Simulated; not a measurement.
# NH3, a composed functional: a self-consistent calculation at fixed positions

Program: an electronic-structure code (development build), plane waves with its own PAW datasets. The system is an isolated atom, molecule or cluster in a periodic box.

## Input

Lengths are in Å, energies in eV and positions fractional. Keys for the starting density, mixing and convergence are left out.

```yaml
crystal:
  lattice:
    - [9.244279, 0.0, 0.0]
    - [0.0, 9.009006, 0.0]
    - [0.0, 0.0, 9.465192]
  atoms:
    - { symbol: "N", position: [0.52434679, 0.483788032, 0.505754796] }
    - { symbol: H, position: [0.43114128, 0.442400664, 0.54523478] }
    - { symbol: H, position: [0.56885872, 0.557599336, 0.578921365] }
    - { symbol: H, position: [0.496295063, 0.551076696, 0.421078635] }
kpoints:
  mp_grid: { grid: [1, 1, 1], shift: [0.0, 0.0, 0.0] }
magnetization:
  spin_polarized: false
scf:
  occupations: { method: cold, width: 0.0143 }
  lower_state_search: "off"
hamiltonian:
  pseudopotentials: { kind: paw }
  xc: { exchange: r2scan, correlation: pbesol }
basis:
  ecutwfc: 500
```

## Result

- Free energy: -435.3270 eV per cell, -108.8318 eV per atom (its zero depends on the PAW datasets)
- Energy extrapolated to zero smearing: -435.3270 eV per cell
- Valence electrons: 8
- k-points at the start of the run: 1
- Spin: not polarised

Electrons near each atom are the smooth valence density's integral over a sphere (radii in Å: N 1.02, H 0.66). The spheres may overlap, only waves up to 11 Å⁻¹ are summed, and the values aren't ionic charges.

| Atom | Electrons |
|---|---|
| N 1 | 5.43 |
| H 2 | 0.98 |
| H 3 | 0.92 |
| H 4 | 0.93 |

Long-wave Fourier components of the smooth valence density, as its integral over the cell times exp(-iG·r), in electrons:

| h k l | d, Å | Re | Im |
|---|---|---|---|
| 0 0 1 | 9.465 | -7.44 | 0.39 |
| 1 0 0 | 9.244 | -7.41 | 0.83 |
| 0 1 0 | 9.009 | -7.42 | -0.33 |
| 1 0 1 | 6.613 | 6.83 | -1.10 |
| 1 0 -1 | 6.613 | 6.97 | -0.44 |
| 0 1 1 | 6.526 | 6.97 | 0.00 |
| 0 1 -1 | 6.526 | 6.86 | 0.71 |
| 1 1 0 | 6.452 | 6.83 | -0.47 |
| 1 -1 0 | 6.452 | 6.94 | -1.07 |
| 1 1 1 | 5.331 | -6.36 | 0.63 |
| 1 1 -1 | 5.331 | -6.39 | 0.16 |
| 1 -1 1 | 5.331 | -6.35 | 1.41 |
| 1 -1 -1 | 5.331 | -6.59 | 0.67 |
| 0 0 2 | 4.733 | 6.01 | -0.68 |

This state isn't known to be the ground state.
